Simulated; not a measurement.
# La6S8, r2SCAN: a self-consistent calculation at fixed positions

Program: an electronic-structure code (development build), plane waves with its own PAW datasets. The cell is strained, with displaced atoms. It was generated, and needn't be a real material.

## Input

Lengths are in Å, energies in eV and positions fractional. Keys for the starting density, mixing and convergence are left out.

```yaml
crystal:
  lattice:
    - [-4.29548, 4.439084, 4.333751]
    - [4.44165, -4.45193, 4.492767]
    - [4.261668, 4.418118, -4.346597]
  atoms:
    - { symbol: La, position: [0.250085, 0.622464, 0.367125] }
    - { symbol: La, position: [0.372083, 0.254039, 0.629431] }
    - { symbol: La, position: [0.724651, 0.871954, 0.116332] }
    - { symbol: La, position: [0.118802, 0.745444, 0.873767] }
    - { symbol: La, position: [0.627672, 0.379518, 0.240713] }
    - { symbol: La, position: [0.887882, 0.140791, 0.75485] }
    - { symbol: S, position: [0.164027, 0.159237, 0.177532] }
    - { symbol: S, position: [0.857909, 0.506861, 9.2e-05] }
    - { symbol: S, position: [0.503653, 0.99866, 0.348146] }
    - { symbol: S, position: [0.994964, 0.852525, 0.497313] }
    - { symbol: S, position: [0.341385, 0.482906, 0.996825] }
    - { symbol: S, position: [0.650418, 0.657574, 0.64754] }
    - { symbol: S, position: [0.003931, 0.346033, 0.492233] }
    - { symbol: S, position: [0.494234, 0.001812, 0.85988] }
kpoints:
  mp_grid: { grid: [3, 3, 3], shift: [0.0, 0.5, 0.5] }
magnetization:
  spin_polarized: false
scf:
  occupations: { method: gaussian, width: 0.1034 }
  lower_state_search: "off"
hamiltonian:
  pseudopotentials: { kind: paw }
  xc: r2scan
basis:
  ecutwfc: 500
```

## Result

- Free energy: -44868.7738 eV per cell, -3204.9124 eV per atom (its zero depends on the PAW datasets)
- Energy extrapolated to zero smearing: -44868.7439 eV per cell
- Valence electrons: 114
- k-points at the start of the run: 14
- Spin: not polarised

Electrons near each atom are the smooth valence density's integral over a sphere (radii in Å: La 1.40, S 1.32). The spheres may overlap, only waves up to 11 Å⁻¹ are summed, and the values aren't ionic charges.

| Atom | Electrons |
|---|---|
| La 1 | 8.15 |
| La 2 | 8.16 |
| La 3 | 8.15 |
| La 4 | 8.14 |
| La 5 | 8.16 |
| La 6 | 8.15 |
| S 7 | 5.38 |
| S 8 | 5.43 |
| S 9 | 5.41 |
| S 10 | 5.39 |
| S 11 | 5.46 |
| S 12 | 5.39 |
| S 13 | 5.41 |
| S 14 | 5.43 |

Long-wave Fourier components of the smooth valence density, as its integral over the cell times exp(-iG·r), in electrons:

| h k l | d, Å | Re | Im |
|---|---|---|---|
| 0 1 0 | 6.301 | -1.31 | -0.88 |
| 0 1 -1 | 6.259 | -0.89 | 0.27 |
| 1 0 0 | 6.242 | -0.35 | -0.96 |
| 1 -1 0 | 6.230 | 0.10 | 1.19 |
| 0 0 1 | 6.183 | 0.94 | -0.72 |
| 1 0 -1 | 6.094 | -1.35 | -0.81 |
| 1 -1 1 | 4.428 | -1.19 | 0.26 |
| 1 1 -1 | 4.411 | -1.02 | 0.36 |
| 1 -1 -1 | 4.350 | -2.16 | -1.13 |
| 0 2 -1 | 3.645 | -0.80 | 10.2 |
| 1 -2 1 | 3.636 | -0.58 | -7.32 |
| 1 1 0 | 3.629 | -1.18 | 7.25 |
| 1 -2 0 | 3.622 | 0.14 | 8.81 |
| 1 0 1 | 3.610 | 0.00 | 9.23 |

This state isn't known to be the ground state.
